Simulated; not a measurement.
# AmSb, PBE: a self-consistent calculation at fixed positions

Program: an electronic-structure code (development build), plane waves with its own PAW datasets. The cell matches entry 1008975 of the Crystallography Open Database, at 1.039 times its volume per atom.

## Input

Lengths are in Å, energies in eV and positions fractional. Keys for the starting density, mixing and convergence are left out.

```yaml
crystal:
  lattice:
    - [0.0, 3.159692, 3.159692]
    - [3.159692, 0.0, 3.159692]
    - [3.159692, 3.159692, 0.0]
  atoms:
    - { symbol: Am, position: [0.0, 0.0, 0.0] }
    - { symbol: Sb, position: [0.5, 0.5, 0.5] }
kpoints:
  mp_grid: { grid: [5, 5, 5], shift: [0.0, 0.0, 0.0] }
magnetization:
  spin_polarized: false
scf:
  occupations: { method: fermi_dirac }
  lower_state_search: "off"
hamiltonian:
  pseudopotentials: { kind: paw }
  xc: pbe
basis:
  ecutwfc: 420
```

## Result

- Free energy: -22097.1340 eV per cell, -11048.5670 eV per atom (its zero depends on the PAW datasets)
- Energy extrapolated to zero smearing: -22096.7629 eV per cell
- Valence electrons: 32
- k-points at the start of the run: 10
- Spin: not polarised

Electrons near each atom are the smooth valence density's integral over a sphere (radii in Å: Am 1.40, Sb 1.40). The spheres may overlap, only waves up to 11 Å⁻¹ are summed, and the values aren't ionic charges.

| Atom | Electrons |
|---|---|
| Am 1 | 14.29 |
| Sb 2 | 13.25 |

Long-wave Fourier components of the smooth valence density, as the integral over the cell of the density times exp(-iG·r), in electrons:

| h k l | d, Å | Re | Im |
|---|---|---|---|
| 0 0 1 | 3.648 | 0.03 | 0.00 |
| 0 1 0 | 3.648 | 0.03 | 0.00 |
| 1 0 0 | 3.648 | 0.03 | 0.00 |
| 1 1 1 | 3.648 | 0.03 | 0.00 |
| 0 1 1 | 3.160 | 18.3 | 0.00 |
| 1 0 1 | 3.160 | 18.3 | 0.00 |
| 1 1 0 | 3.160 | 18.3 | 0.00 |
| 0 1 -1 | 2.234 | 12.3 | 0.00 |
| 1 0 -1 | 2.234 | 12.3 | 0.00 |
| 1 1 2 | 2.234 | 12.3 | 0.00 |
| 1 2 1 | 2.234 | 12.3 | 0.00 |
| 1 -1 0 | 2.234 | 12.3 | 0.00 |
| 2 1 1 | 2.234 | 12.3 | 0.00 |
| 0 1 2 | 1.905 | -1.24 | 0.00 |

This state isn't known to be the ground state.
